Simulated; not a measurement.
# Y2Ge2Be2, r2SCAN: a self-consistent calculation at fixed positions

Program: an electronic-structure code (development build), plane waves with its own PAW datasets. The cell is a known structure type with other elements put in, at an estimated volume, with no exact symmetry. It was generated, and needn't be a real material.

## Input

Lengths are in Å, energies in eV and positions fractional. Keys for the starting density, mixing and convergence are left out.

```yaml
crystal:
  lattice:
    - [3.7980199, 0.01608344, 0.00356428]
    - [1.87828233, -4.78579848, -0.06318933]
    - [-0.00507297, -0.07175016, -5.36491044]
  atoms:
    - { symbol: "Y", position: [0.299888, 0.39982, 0.756915] }
    - { symbol: "Y", position: [0.705471, 0.592537, 0.263617] }
    - { symbol: Ge, position: [0.576106, 0.805709, 0.743738] }
    - { symbol: Ge, position: [0.382312, 0.216984, 0.260521] }
    - { symbol: Be, position: [0.992958, 0.992957, 0.015601] }
    - { symbol: Be, position: [0.006447, 0.002109, 0.482456] }
kpoints:
  mp_grid: { grid: [5, 4, 4], shift: [0.5, 0.0, 0.5] }
magnetization:
  spin_polarized: false
scf:
  occupations: { method: fermi_dirac, width: 0.0647 }
  lower_state_search: "off"
hamiltonian:
  pseudopotentials: { kind: paw }
  xc: r2scan
basis:
  ecutwfc: 500
```

## Result

- Free energy: -16513.5286 eV per cell, -2752.2548 eV per atom (its zero depends on the PAW datasets)
- Energy extrapolated to zero smearing: -16513.5115 eV per cell
- Valence electrons: 54
- k-points at the start of the run: 40
- Spin: not polarised

Electrons near each atom are the smooth valence density's integral over a sphere (radii in Å: Y 1.40, Ge 1.40, Be 1.31). The spheres may overlap, only waves up to 11 Å⁻¹ are summed, and the values aren't ionic charges.

| Atom | Electrons |
|---|---|
| Y 1 | 9.10 |
| Y 2 | 9.17 |
| Ge 3 | 13.29 |
| Ge 4 | 13.37 |
| Be 5 | 1.77 |
| Be 6 | 1.89 |

Long-wave Fourier components of the smooth valence density, as its integral over the cell times exp(-iG·r), in electrons:

| h k l | d, Å | Re | Im |
|---|---|---|---|
| 0 0 1 | 5.363 | -1.65 | -0.27 |
| 0 1 0 | 4.792 | -4.07 | -0.73 |
| 0 1 1 | 3.622 | -13.3 | 1.35 |
| 1 0 0 | 3.541 | -19.2 | -2.23 |
| 0 1 -1 | 3.527 | 13.1 | -1.57 |
| 1 1 0 | 3.521 | -18.5 | -0.99 |
| 1 0 -1 | 2.971 | 1.92 | 1.44 |
| 1 1 1 | 2.954 | 3.21 | 1.12 |
| 1 0 1 | 2.940 | -0.29 | -2.09 |
| 1 1 -1 | 2.932 | -1.57 | 0.10 |
| 0 0 2 | 2.682 | -26.3 | 1.67 |
| 1 -1 0 | 2.455 | 12.3 | 0.86 |
| 1 2 0 | 2.435 | 13.5 | 0.17 |
| 0 2 0 | 2.396 | -11.0 | 2.17 |

This state isn't known to be the ground state.
